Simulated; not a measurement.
# Se8Cu4La4, a composed functional: a self-consistent calculation at fixed positions

Program: an electronic-structure code (development build), plane waves with its own PAW datasets. The cell is a known structure type with other elements put in, then strained and with its atoms displaced. It was generated, and needn't be a real material.

## Input

Lengths are in Å, energies in eV and positions fractional. Keys for the starting density, mixing and convergence are left out.

```yaml
crystal:
  lattice:
    - [6.827712, -0.023489, 0.016582]
    - [-0.026015, 7.603867, 0.002473]
    - [-0.87986, 0.005437, 7.250312]
  atoms:
    - { symbol: Se, position: [0.093766, 0.425679, 0.268209] }
    - { symbol: Se, position: [0.906509, 0.887064, 0.207133] }
    - { symbol: Se, position: [0.918772, 0.633187, 0.749365] }
    - { symbol: Se, position: [0.119729, 0.110556, 0.760936] }
    - { symbol: Cu, position: [0.05204, 0.672368, 0.069413] }
    - { symbol: Cu, position: [0.924311, 0.159796, 0.46358] }
    - { symbol: Cu, position: [0.908533, 0.327372, 0.962704] }
    - { symbol: Cu, position: [0.100087, 0.888225, 0.548881] }
    - { symbol: La, position: [0.324351, 0.062234, 0.183516] }
    - { symbol: La, position: [0.705531, 0.540242, 0.292817] }
    - { symbol: La, position: [0.718543, 0.941266, 0.829825] }
    - { symbol: La, position: [0.278073, 0.438987, 0.691563] }
    - { symbol: Se, position: [0.578643, 0.306948, 0.972551] }
    - { symbol: Se, position: [0.439837, 0.759255, 0.493805] }
    - { symbol: Se, position: [0.433903, 0.732204, 0.990876] }
    - { symbol: Se, position: [0.583879, 0.217903, 0.462707] }
kpoints:
  mp_grid: { grid: [3, 3, 3], shift: [0.0, 0.5, 0.0] }
magnetization:
  spin_polarized: false
scf:
  occupations: { method: fermi_dirac }
  lower_state_search: "off"
hamiltonian:
  pseudopotentials: { kind: paw }
  xc: { exchange: r2scan, correlation: pbesol }
basis:
  ecutwfc: 500
```

## Result

- Free energy: -95539.3537 eV per cell, -5971.2096 eV per atom (its zero depends on the PAW datasets)
- Energy extrapolated to zero smearing: -95539.3536 eV per cell
- Valence electrons: 248
- k-points at the start of the run: 14
- Spin: not polarised

Electrons near each atom are the smooth valence density's integral over a sphere (radii in Å: Se 1.40, Cu 1.40, La 1.40). The spheres may overlap, only waves up to 11 Å⁻¹ are summed, and the values aren't ionic charges.

| Atom | Electrons |
|---|---|
| Se 1 | 15.25 |
| Se 2 | 15.29 |
| Se 3 | 15.21 |
| Se 4 | 15.31 |
| Cu 5 | 18.76 |
| Cu 6 | 18.49 |
| Cu 7 | 18.47 |
| Cu 8 | 18.48 |
| La 9 | 8.13 |
| La 10 | 8.18 |
| La 11 | 8.17 |
| La 12 | 8.16 |
| Se 13 | 15.32 |
| Se 14 | 15.15 |
| Se 15 | 15.19 |
| Se 16 | 15.26 |

Long-wave Fourier components of the smooth valence density, as the integral over the cell of the density times exp(-iG·r), in electrons:

| h k l | d, Å | Re | Im |
|---|---|---|---|
| 0 1 0 | 7.604 | 2.61 | 0.93 |
| 0 0 1 | 7.252 | 4.83 | -2.70 |
| 1 0 0 | 6.780 | 47.9 | 2.41 |
| 1 0 -1 | 5.273 | -2.80 | 9.29 |
| 0 1 1 | 5.250 | -28.5 | 11.7 |
| 0 1 -1 | 5.246 | -33.7 | 0.41 |
| 1 -1 0 | 5.077 | -17.1 | -5.33 |
| 1 1 0 | 5.044 | 24.9 | -3.53 |
| 1 0 1 | 4.684 | 6.39 | 8.53 |
| 1 -1 -1 | 4.345 | -21.8 | -17.5 |
| 1 1 -1 | 4.322 | -35.2 | 3.08 |
| 1 -1 1 | 3.996 | -13.5 | 2.00 |
| 1 1 1 | 3.981 | -9.40 | 8.51 |
| 0 2 0 | 3.802 | -40.7 | 1.97 |

This state isn't known to be the ground state.
